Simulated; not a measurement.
# Fe2, PBE: a self-consistent calculation at fixed positions

Program: an electronic-structure code (development build), plane waves with its own PAW datasets. The cell is a known structure type with other elements put in, at an estimated volume. It was generated, and needn't be a real material.

## Input

Lengths are in Å, energies in eV and positions fractional. Keys for the starting density, mixing and convergence are left out.

```yaml
crystal:
  lattice:
    - [2.51412297, 0.0, 0.0]
    - [0.0, 2.51412297, 0.0]
    - [0.0, 0.0, 3.5555068]
  atoms:
    - { symbol: Fe, position: [0.0, 0.0, 0.0], spin: 2.45, spin_axis: [-0.68685, -0.56186, -0.46102] }
    - { symbol: Fe, position: [0.5, 0.5, 0.5], spin: 2.45, spin_axis: [-0.11615, -0.9895, -0.08602] }
kpoints:
  mp_grid: { grid: [7, 7, 5], shift: [0.5, 0.5, 0.5] }
magnetization:
  noncollinear: true
  spin_orbit: false
scf:
  occupations: { method: fermi_dirac }
hamiltonian:
  pseudopotentials: { kind: paw }
  xc: pbe
basis:
  ecutwfc: 420
```

## Result

The moments were held by a constraint that the input above leaves out: spin_locking {"lock_directions": true}.

- Free energy: -8960.7269 eV per cell, -4480.3635 eV per atom (its zero depends on the PAW datasets)
- Energy extrapolated to zero smearing: -8960.6750 eV per cell
- Valence electrons: 32
- k-points at the start of the run: 30
- Spin: spinor wavefunctions
- Total spin moment of the cell: about (-1.5, -2.9, -1.0) μB

Electrons near each atom are the smooth valence density's integral over a sphere (radii in Å: Fe 1.40). The spheres may overlap, only waves up to 11 Å⁻¹ are summed, and the values aren't ionic charges. The spin moments are the program's own, under a smooth weight round each atom that overlaps its neighbours', so an atom can show some of a neighbour's spin and they needn't add up to the total.

| Atom | Electrons | Spin moment (x, y, z), μB |
|---|---|---|
| Fe 1 | 16.08 | -1.25, -1.05, -0.84 |
| Fe 2 | 16.08 | -0.23, -1.81, -0.17 |

Long-wave Fourier components of the smooth valence density, as its integral over the cell times exp(-iG·r), in electrons:

| h k l | d, Å | Re | Im |
|---|---|---|---|
| 0 1 1 | 2.053 | 17.1 | 0.00 |
| 0 1 -1 | 2.053 | 17.1 | 0.00 |
| 1 0 1 | 2.053 | 17.1 | 0.00 |
| 1 0 -1 | 2.053 | 17.1 | 0.00 |
| 1 1 0 | 1.778 | 14.7 | 0.00 |
| 1 -1 0 | 1.778 | 14.7 | 0.00 |
| 0 0 2 | 1.778 | 14.7 | 0.00 |
| 0 2 0 | 1.257 | 8.78 | 0.00 |
| 2 0 0 | 1.257 | 8.78 | 0.00 |
| 1 1 2 | 1.257 | 8.76 | 0.00 |
| 1 1 -2 | 1.257 | 8.76 | 0.00 |
| 1 -1 2 | 1.257 | 8.76 | 0.00 |
| 1 -1 -2 | 1.257 | 8.76 | 0.00 |
| 1 2 1 | 1.072 | 5.99 | 0.00 |
